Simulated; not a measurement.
# Pt8Os4, PBE: a self-consistent calculation at fixed positions

Program: an electronic-structure code (development build), plane waves with its own PAW datasets. The cell is a slab in vacuum. It was generated, and needn't be a real material.

## Input

Lengths are in Å, energies in eV and positions fractional. Keys for the starting density, mixing and convergence are left out.

```yaml
crystal:
  lattice:
    - [3.515954, 0.0, 0.0]
    - [-0.010567, 7.23659, 0.0]
    - [0.0, 0.0, 15.641563]
  atoms:
    - { symbol: Pt, position: [0.516861, 0.360121, 0.167955] }
    - { symbol: Pt, position: [0.482126, 0.336982, 0.389619] }
    - { symbol: Pt, position: [0.9943, 0.666857, 0.053872] }
    - { symbol: Pt, position: [0.98347, 0.665611, 0.280119] }
    - { symbol: Pt, position: [0.005661, 0.990345, 0.177424] }
    - { symbol: Pt, position: [0.006182, 0.976254, 0.385338] }
    - { symbol: Pt, position: [0.495844, 0.989729, 0.045972] }
    - { symbol: Pt, position: [0.486982, 0.988893, 0.281034] }
    - { symbol: Os, position: [0.518029, 0.727866, 0.162024] }
    - { symbol: Os, position: [0.512975, 0.720263, 0.39105] }
    - { symbol: Os, position: [0.004912, 0.272303, 0.063906] }
    - { symbol: Os, position: [0.929909, 0.271135, 0.287891] }
kpoints:
  mp_grid: { grid: [5, 3, 1], shift: [0.0, 0.0, 0.0] }
magnetization:
  spin_polarized: false
scf:
  occupations: { method: fermi_dirac }
  lower_state_search: "off"
hamiltonian:
  pseudopotentials: { kind: paw }
  xc: pbe
basis:
  ecutwfc: 420
```

## Result

- Free energy: -145706.7500 eV per cell, -12142.2292 eV per atom (its zero depends on the PAW datasets)
- Energy extrapolated to zero smearing: -145706.4813 eV per cell
- Valence electrons: 208
- k-points at the start of the run: 8
- Spin: not polarised

Electrons near each atom are the smooth valence density's integral over a sphere (radii in Å: Pt 1.40, Os 1.40). The spheres may overlap, only waves up to 11 Å⁻¹ are summed, and the values aren't ionic charges.

| Atom | Electrons |
|---|---|
| Pt 1 | 17.20 |
| Pt 2 | 17.05 |
| Pt 3 | 16.96 |
| Pt 4 | 17.28 |
| Pt 5 | 17.56 |
| Pt 6 | 17.38 |
| Pt 7 | 16.94 |
| Pt 8 | 17.86 |
| Os 9 | 15.18 |
| Os 10 | 14.88 |
| Os 11 | 14.71 |
| Os 12 | 15.19 |

Long-wave Fourier components of the smooth valence density, as its integral over the cell times exp(-iG·r), in electrons:

| h k l | d, Å | Re | Im |
|---|---|---|---|
| 0 0 1 | 15.642 | 23.2 | -144 |
| 0 0 2 | 7.821 | -23.9 | -4.16 |
| 0 1 0 | 7.237 | 21.2 | 7.22 |
| 0 1 1 | 6.568 | 6.48 | -12.8 |
| 0 1 -1 | 6.568 | -1.80 | 15.8 |
| 0 1 2 | 5.312 | -2.83 | 3.16 |
| 0 1 -2 | 5.312 | -3.43 | -2.04 |
| 0 0 3 | 5.214 | 26.2 | -36.2 |
| 0 1 3 | 4.230 | 8.21 | 1.74 |
| 0 1 -3 | 4.230 | 6.74 | 0.06 |
| 0 0 4 | 3.910 | -18.7 | -18.0 |
| 0 2 0 | 3.618 | -11.7 | 9.17 |
| 0 2 1 | 3.525 | 8.02 | -0.17 |
| 0 2 -1 | 3.525 | -8.38 | -15.6 |

This state isn't known to be the ground state.
